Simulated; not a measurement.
# Se2Er, a composed functional: a self-consistent calculation at fixed positions

Program: an electronic-structure code (development build), plane waves with its own PAW datasets. The cell is a known structure type with other elements put in, at an estimated volume. It was generated, and needn't be a real material.

## Input

Lengths are in Å, energies in eV and positions fractional. Keys for the starting density, mixing and convergence are left out.

```yaml
crystal:
  lattice:
    - [2.3900459, 4.13968012, 0.0]
    - [-2.3900459, 4.13968012, 0.0]
    - [0.0, 0.0, 3.43488089]
  atoms:
    - { symbol: Se, position: [0.3333, 0.3334, 0.5] }
    - { symbol: Se, position: [0.6666, 0.6667, 0.5] }
    - { symbol: Er, position: [0.0, 0.0, 0.0] }
kpoints:
  mp_grid: { grid: [4, 4, 5], shift: [0.0, 0.0, 0.5] }
magnetization:
  spin_polarized: false
scf:
  occupations: { method: fermi_dirac }
  lower_state_search: "off"
hamiltonian:
  pseudopotentials: { kind: paw }
  xc: { exchange: rpbe, correlation: pbe }
basis:
  ecutwfc: 420
```

## Result

- Free energy: -23050.4477 eV per cell, -7683.4826 eV per atom (its zero depends on the PAW datasets)
- Energy extrapolated to zero smearing: -23050.1700 eV per cell
- Valence electrons: 54
- k-points at the start of the run: 21
- Spin: not polarised

Electrons near each atom are the smooth valence density's integral over a sphere (radii in Å: Se 1.40, Er 1.40). The spheres may overlap, only waves up to 11 Å⁻¹ are summed, and the values aren't ionic charges.

| Atom | Electrons |
|---|---|
| Se 1 | 14.99 |
| Se 2 | 14.99 |
| Er 3 | 19.91 |

Long-wave Fourier components of the smooth valence density, as its integral over the cell times exp(-iG·r), in electrons:

| h k l | d, Å | Re | Im |
|---|---|---|---|
| 0 1 0 | 4.140 | 4.29 | 0.00 |
| 1 0 0 | 4.140 | 4.29 | 0.00 |
| 1 1 0 | 4.140 | 4.30 | 0.00 |
| 0 0 1 | 3.435 | -7.79 | 0.00 |
| 0 1 1 | 2.643 | 23.3 | 0.00 |
| 0 1 -1 | 2.643 | 23.3 | 0.00 |
| 1 0 1 | 2.643 | 23.3 | 0.00 |
| 1 0 -1 | 2.643 | 23.3 | 0.00 |
| 1 1 1 | 2.643 | 23.3 | 0.00 |
| 1 1 -1 | 2.643 | 23.3 | 0.00 |
| 1 -1 0 | 2.390 | 30.7 | 0.01 |
| 1 2 0 | 2.390 | 30.7 | -0.01 |
| 2 1 0 | 2.390 | 30.7 | 0.01 |
| 0 2 0 | 2.070 | 2.58 | 0.01 |

This state isn't known to be the ground state.
